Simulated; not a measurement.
# Sr4Fe4O8, PBE: a self-consistent calculation at fixed positions

Program: an electronic-structure code (development build), plane waves with its own PAW datasets. The cell is a slab in vacuum. It was generated, and needn't be a real material.

## Input

Lengths are in Å, energies in eV and positions fractional. Keys for the starting density, mixing and convergence are left out.

```yaml
crystal:
  lattice:
    - [3.96994, 0.0, 0.0]
    - [0.125742, 3.514101, 0.0]
    - [0.0, 0.0, 30.6978988]
  atoms:
    - { symbol: Sr, position: [0.488378, 0.503031, 0.27803172] }
    - { symbol: Sr, position: [0.540694, 0.517533, 0.4006099] }
    - { symbol: Sr, position: [0.577954, 0.600008, 0.53003741] }
    - { symbol: Sr, position: [0.608645, 0.578805, 0.65537092] }
    - { symbol: Fe, position: [0.994706, 0.020746, 0.34052369], spin: 4.0 }
    - { symbol: Fe, position: [0.045837, 0.08063, 0.46573805], spin: 4.0 }
    - { symbol: Fe, position: [0.071493, 0.074995, 0.59400999], spin: 4.0 }
    - { symbol: Fe, position: [0.073413, 0.117129, 0.719842], spin: 4.0 }
    - { symbol: O, position: [0.037261, 0.970076, 0.27689192] }
    - { symbol: O, position: [0.018148, 0.024941, 0.40546874] }
    - { symbol: O, position: [0.0757, 0.028703, 0.52545806] }
    - { symbol: O, position: [0.056564, 0.091445, 0.65562149] }
    - { symbol: O, position: [0.495347, 0.036784, 0.33935848] }
    - { symbol: O, position: [0.534995, 0.04708, 0.4667736] }
    - { symbol: O, position: [0.536467, 0.047495, 0.59901601] }
    - { symbol: O, position: [0.587061, 0.106612, 0.72310809] }
kpoints:
  mp_grid: { grid: [5, 5, 1], shift: [0.5, 0.5, 0.0] }
magnetization:
  spin_polarized: true
scf:
  occupations: { method: fermi_dirac }
hamiltonian:
  pseudopotentials: { kind: paw }
  xc: pbe
efield:
  axis: 3
  dipole_correction: true
  amplitude: -0.184
basis:
  ecutwfc: 420
```

## Result

- Free energy: -36646.7354 eV per cell, -2290.4210 eV per atom (its zero depends on the PAW datasets)
- Energy extrapolated to zero smearing: -36646.6081 eV per cell
- Valence electrons: 152
- k-points at the start of the run: 13
- Spin: collinear
- Total spin moment of the cell: about 13.1 μB

Electrons near each atom are the smooth valence density's integral over a sphere (radii in Å: Sr 1.40, Fe 1.40, O 0.95). The spheres may overlap, only waves up to 11 Å⁻¹ are summed, and the values aren't ionic charges. The spin moments are the program's own, from other spheres that don't overlap.

| Atom | Electrons | Spin moment, μB |
|---|---|---|
| Sr 1 | 8.12 | 0.00 |
| Sr 2 | 8.15 | -0.01 |
| Sr 3 | 8.15 | -0.01 |
| Sr 4 | 8.19 | -0.01 |
| Fe 5 | 15.91 | 2.67 |
| Fe 6 | 16.27 | 2.60 |
| Fe 7 | 15.99 | 2.52 |
| Fe 8 | 15.46 | 3.06 |
| O 9 | 5.61 | 0.08 |
| O 10 | 5.70 | 0.13 |
| O 11 | 5.69 | 0.13 |
| O 12 | 5.70 | 0.17 |
| O 13 | 5.69 | 0.11 |
| O 14 | 5.67 | 0.12 |
| O 15 | 5.69 | 0.12 |
| O 16 | 5.59 | 0.21 |

Long-wave Fourier components of the smooth valence density, as its integral over the cell times exp(-iG·r), in electrons:

| h k l | d, Å | Re | Im |
|---|---|---|---|
| 0 0 1 | 30.698 | -95.6 | 1.99 |
| 0 0 2 | 15.349 | -2.41 | 0.80 |
| 0 0 3 | 10.233 | 33.3 | -3.55 |
| 0 0 4 | 7.675 | 1.04 | 0.07 |
| 0 0 5 | 6.140 | -19.9 | 3.73 |
| 0 0 6 | 5.116 | -1.41 | 3.81 |
| 0 0 7 | 4.385 | 14.1 | -20.1 |
| 1 0 0 | 3.967 | 26.0 | -7.66 |
| 1 0 1 | 3.935 | -14.7 | 7.96 |
| 1 0 -1 | 3.935 | -18.7 | 0.95 |
| 1 0 2 | 3.841 | -2.65 | 0.52 |
| 1 0 -2 | 3.841 | 2.57 | -0.50 |
| 0 0 8 | 3.837 | 3.97 | 26.7 |
| 1 0 3 | 3.699 | 7.90 | -4.46 |

This state isn't known to be the ground state.
